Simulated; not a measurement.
# Ba2Br2F2, revPBE: a self-consistent calculation at fixed positions

Program: an electronic-structure code (development build), plane waves with its own PAW datasets. The cell matches entry 9011174 of the Crystallography Open Database, at 0.974 times its volume per atom.

## Input

Lengths are in Å, energies in eV and positions fractional. Keys for the starting density, mixing and convergence are left out.

```yaml
crystal:
  lattice:
    - [4.468601, 0.0, 0.0]
    - [0.0, 4.468601, 0.0]
    - [0.0, 0.0, 7.375967]
  atoms:
    - { symbol: Ba, position: [0.25, 0.25, 0.1911] }
    - { symbol: Ba, position: [0.75, 0.75, 0.8089] }
    - { symbol: Br, position: [0.25, 0.25, 0.6497] }
    - { symbol: Br, position: [0.75, 0.75, 0.3503] }
    - { symbol: F, position: [0.75, 0.25, 0.0] }
    - { symbol: F, position: [0.25, 0.75, 0.0] }
kpoints:
  mp_grid: { grid: [4, 4, 3], shift: [0.5, 0.5, 0.0] }
magnetization:
  spin_polarized: false
scf:
  occupations: { method: gaussian, width: 0.0205 }
  lower_state_search: "off"
hamiltonian:
  pseudopotentials: { kind: paw }
  xc: revpbe
basis:
  ecutwfc: 420
```

## Result

- Free energy: -19120.6969 eV per cell, -3186.7828 eV per atom (its zero depends on the PAW datasets)
- Energy extrapolated to zero smearing: -19120.6969 eV per cell
- Valence electrons: 48
- k-points at the start of the run: 6
- Spin: not polarised

Electrons near each atom are the smooth valence density's integral over a sphere (radii in Å: Ba 1.40, Br 1.40, F 0.96). The spheres may overlap, only waves up to 11 Å⁻¹ are summed, and the values aren't ionic charges.

| Atom | Electrons |
|---|---|
| Ba 1 | 7.37 |
| Ba 2 | 7.37 |
| Br 3 | 6.15 |
| Br 4 | 6.15 |
| F 5 | 6.72 |
| F 6 | 6.72 |

Long-wave Fourier components of the smooth valence density, as its integral over the cell times exp(-iG·r), in electrons:

| h k l | d, Å | Re | Im |
|---|---|---|---|
| 0 0 1 | 7.376 | 12.2 | 0.00 |
| 0 1 1 | 3.822 | -2.49 | 0.00 |
| 0 1 -1 | 3.822 | 2.49 | 0.00 |
| 1 0 1 | 3.822 | -2.49 | 0.00 |
| 1 0 -1 | 3.822 | 2.49 | 0.00 |
| 0 0 2 | 3.688 | 2.70 | 0.00 |
| 1 1 0 | 3.160 | -2.56 | 0.00 |
| 1 -1 0 | 3.160 | 2.56 | 0.00 |
| 1 1 1 | 2.905 | 11.8 | 0.00 |
| 1 1 -1 | 2.905 | 11.8 | 0.00 |
| 1 -1 1 | 2.905 | -11.8 | 0.00 |
| 1 -1 -1 | 2.905 | -11.8 | 0.00 |
| 0 1 2 | 2.844 | -9.17 | 0.00 |
| 0 1 -2 | 2.844 | 9.17 | 0.00 |

This state isn't known to be the ground state.
